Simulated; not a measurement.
# Cr4Sn8, r2SCAN with spin-orbit coupling: a self-consistent calculation at fixed positions

Program: an electronic-structure code (development build), plane waves with its own PAW datasets. The cell matches entry 1524554 of the Crystallography Open Database, at 0.978 times its volume per atom.

## Input

Lengths are in Å, energies in eV and positions fractional. Keys for the starting density, mixing and convergence are left out.

```yaml
crystal:
  lattice:
    - [0.0, 5.383666, 0.0]
    - [0.0, -2.691833, 9.166327]
    - [4.678946, 2.691833, 0.0]
  atoms:
    - { symbol: Cr, position: [0.125, 0.25, 0.0] }
    - { symbol: Cr, position: [0.875, 0.75, 0.0] }
    - { symbol: Cr, position: [0.125, 0.25, 0.5] }
    - { symbol: Cr, position: [0.375, 0.75, 0.5] }
    - { symbol: Sn, position: [0.417, 0.834, 0.0] }
    - { symbol: Sn, position: [0.583, 0.166, 0.0] }
    - { symbol: Sn, position: [0.833, 0.666, 0.5] }
    - { symbol: Sn, position: [0.667, 0.334, 0.5] }
    - { symbol: Sn, position: [0.833, 0.0, 0.334] }
    - { symbol: Sn, position: [0.167, 0.0, 0.666] }
    - { symbol: Sn, position: [0.417, 0.5, 0.166] }
    - { symbol: Sn, position: [0.083, 0.5, 0.834] }
kpoints:
  mp_grid: { grid: [4, 2, 4], shift: [0.0, 0.0, 0.5] }
magnetization:
  noncollinear: true
  spin_orbit: true
scf:
  occupations: { method: fermi_dirac }
hamiltonian:
  pseudopotentials: { kind: paw_fr }
  xc: r2scan
basis:
  ecutwfc: 500
```

## Result

- Free energy: -61750.6638 eV per cell, -5145.8887 eV per atom (its zero depends on the PAW datasets)
- Energy extrapolated to zero smearing: -61750.5213 eV per cell
- Valence electrons: 168
- k-points at the start of the run: 12
- Spin: spinor wavefunctions, with every site's spin moment under 0.01 μB

Electrons near each atom are the smooth valence density's integral over a sphere (radii in Å: Cr 1.40, Sn 1.40). The spheres may overlap, only waves up to 11 Å⁻¹ are summed, and the values aren't ionic charges.

| Atom | Electrons |
|---|---|
| Cr 1 | 13.45 |
| Cr 2 | 13.45 |
| Cr 3 | 13.45 |
| Cr 4 | 13.45 |
| Sn 5 | 12.34 |
| Sn 6 | 12.34 |
| Sn 7 | 12.34 |
| Sn 8 | 12.34 |
| Sn 9 | 12.34 |
| Sn 10 | 12.34 |
| Sn 11 | 12.34 |
| Sn 12 | 12.34 |

Long-wave Fourier components of the smooth valence density, as its integral over the cell times exp(-iG·r), in electrons:

| h k l | d, Å | Re | Im |
|---|---|---|---|
| 0 2 0 | 4.583 | -24.7 | 0.00 |
| 1 0 0 | 4.522 | 8.49 | -8.49 |
| 1 0 1 | 4.522 | 8.49 | 8.49 |
| 1 -1 0 | 4.522 | 8.48 | 8.48 |
| 1 -1 1 | 4.522 | 8.48 | -8.48 |
| 0 1 1 | 4.167 | 0.09 | 0.00 |
| 0 1 -1 | 4.167 | 0.09 | 0.00 |
| 1 1 0 | 3.709 | -5.70 | -5.70 |
| 1 1 1 | 3.709 | -5.70 | 5.70 |
| 1 -2 0 | 3.709 | -5.70 | 5.70 |
| 1 -2 1 | 3.709 | -5.70 | -5.70 |
| 1 2 0 | 2.883 | 8.49 | -8.49 |
| 1 2 1 | 2.883 | 8.49 | 8.49 |
| 1 -3 0 | 2.883 | 8.49 | 8.49 |

A later search on this cell and these settings reached a lower state, so the state above isn't the ground state.
